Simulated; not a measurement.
# Lu3PrBi2, PBE: a self-consistent calculation at fixed positions

Program: an electronic-structure code (development build), plane waves with its own PAW datasets. The cell is a known structure type with other elements put in, then strained and with its atoms displaced. It was generated, and needn't be a real material.

## Input

Lengths are in Å, energies in eV and positions fractional. Keys for the starting density, mixing and convergence are left out.

```yaml
crystal:
  lattice:
    - [2.565518, 4.452424, -0.014203]
    - [-2.578233, 4.459764, -0.013832]
    - [-0.000591, -0.025784, 8.208452]
  atoms:
    - { symbol: Lu, position: [0.302858, 0.357497, 0.62811] }
    - { symbol: Lu, position: [0.653873, 0.681918, 0.358467] }
    - { symbol: Lu, position: [0.003958, 0.008422, 0.514109] }
    - { symbol: Pr, position: [0.018814, 0.023211, 0.994278] }
    - { symbol: Bi, position: [0.336876, 0.304011, 0.251206] }
    - { symbol: Bi, position: [0.630732, 0.678959, 0.732278] }
kpoints:
  mp_grid: { grid: [4, 4, 3], shift: [0.5, 0.5, 0.0] }
magnetization:
  spin_polarized: false
scf:
  occupations: { method: fermi_dirac }
  lower_state_search: "off"
hamiltonian:
  pseudopotentials: { kind: paw }
  xc: pbe
basis:
  ecutwfc: 420
```

## Result

- Free energy: -75925.5108 eV per cell, -12654.2518 eV per atom (its zero depends on the PAW datasets)
- Energy extrapolated to zero smearing: -75925.1329 eV per cell
- Valence electrons: 118
- k-points at the start of the run: 24
- Spin: not polarised

Electrons near each atom are the smooth valence density's integral over a sphere (radii in Å: Lu 1.40, Pr 1.40, Bi 1.40). The spheres may overlap, only waves up to 11 Å⁻¹ are summed, and the values aren't ionic charges.

| Atom | Electrons |
|---|---|
| Lu 1 | 23.00 |
| Lu 2 | 22.95 |
| Lu 3 | 22.99 |
| Pr 4 | 10.33 |
| Bi 5 | 12.98 |
| Bi 6 | 12.99 |

Long-wave Fourier components of the smooth valence density, as its integral over the cell times exp(-iG·r), in electrons:

| h k l | d, Å | Re | Im |
|---|---|---|---|
| 0 0 1 | 8.208 | -44.7 | 1.11 |
| 0 1 0 | 4.460 | -0.88 | -0.09 |
| 1 1 0 | 4.456 | -3.88 | -5.83 |
| 1 0 0 | 4.449 | -2.61 | -5.42 |
| 0 0 2 | 4.104 | 2.23 | -5.53 |
| 1 1 -1 | 3.926 | 9.57 | -5.40 |
| 0 1 -1 | 3.924 | -4.26 | -0.18 |
| 1 0 -1 | 3.917 | -9.72 | -2.93 |
| 0 1 1 | 3.914 | 8.58 | -3.13 |
| 1 0 1 | 3.906 | 10.2 | 6.00 |
| 1 1 1 | 3.906 | -5.71 | 4.62 |
| 1 1 -2 | 3.028 | 5.18 | 2.26 |
| 0 1 -2 | 3.025 | 57.6 | -5.77 |
| 1 0 -2 | 3.022 | 63.0 | 3.24 |

This state isn't known to be the ground state.
